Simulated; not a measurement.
# Te4Rh4, PBE: a self-consistent calculation at fixed positions

Program: an electronic-structure code (development build), plane waves with its own PAW datasets. The cell is a slab in vacuum. It was generated, and needn't be a real material.

## Input

Lengths are in Å, energies in eV and positions fractional. Keys for the starting density, mixing and convergence are left out.

```yaml
crystal:
  lattice:
    - [4.019469, 0.0, 0.0]
    - [-0.032255, 5.686672, 0.0]
    - [0.0, 0.0, 23.01781695]
  atoms:
    - { symbol: Te, position: [0.076422, 0.241141, 0.42636052] }
    - { symbol: Te, position: [0.575389, 0.242931, 0.57117951] }
    - { symbol: Te, position: [0.560137, 0.736788, 0.36927916] }
    - { symbol: Te, position: [0.113514, 0.697867, 0.52961109] }
    - { symbol: Rh, position: [0.517296, 0.961785, 0.47069231] }
    - { symbol: Rh, position: [0.137645, 0.999703, 0.6199752] }
    - { symbol: Rh, position: [0.60419, 0.491633, 0.47542239] }
    - { symbol: Rh, position: [0.189861, 0.515198, 0.63072085] }
kpoints:
  mp_grid: { grid: [5, 3, 1], shift: [0.5, 0.5, 0.0] }
magnetization:
  spin_polarized: false
scf:
  occupations: { method: fermi_dirac, width: 0.0492 }
  lower_state_search: "off"
hamiltonian:
  pseudopotentials: { kind: paw }
  xc: pbe
efield:
  axis: 3
  dipole_correction: true
basis:
  ecutwfc: 420
```

## Result

- Free energy: -53529.7065 eV per cell, -6691.2133 eV per atom (its zero depends on the PAW datasets)
- Energy extrapolated to zero smearing: -53529.6804 eV per cell
- Valence electrons: 132
- k-points at the start of the run: 8
- Spin: not polarised

Electrons near each atom are the smooth valence density's integral over a sphere (radii in Å: Te 1.40, Rh 1.40). The spheres may overlap, only waves up to 11 Å⁻¹ are summed, and the values aren't ionic charges.

| Atom | Electrons |
|---|---|
| Te 1 | 14.08 |
| Te 2 | 14.18 |
| Te 3 | 13.96 |
| Te 4 | 14.23 |
| Rh 5 | 16.33 |
| Rh 6 | 16.13 |
| Rh 7 | 16.45 |
| Rh 8 | 16.11 |

Long-wave Fourier components of the smooth valence density, as its integral over the cell times exp(-iG·r), in electrons:

| h k l | d, Å | Re | Im |
|---|---|---|---|
| 0 0 1 | 23.018 | -112 | 9.30 |
| 0 0 2 | 11.509 | 62.7 | -11.9 |
| 0 0 3 | 7.673 | -12.1 | 5.17 |
| 0 0 4 | 5.755 | -16.5 | 7.49 |
| 0 1 0 | 5.687 | -4.39 | 3.49 |
| 0 1 1 | 5.521 | 10.1 | -2.26 |
| 0 1 -1 | 5.521 | -3.21 | -0.19 |
| 0 1 2 | 5.098 | -9.50 | -1.81 |
| 0 1 -2 | 5.098 | 6.04 | -4.11 |
| 0 0 5 | 4.604 | 16.7 | -19.3 |
| 0 1 3 | 4.569 | 3.29 | 3.10 |
| 0 1 -3 | 4.569 | -0.66 | 4.08 |
| 0 1 4 | 4.045 | 3.69 | 3.04 |
| 0 1 -4 | 4.045 | -10.3 | 2.50 |

This state isn't known to be the ground state.
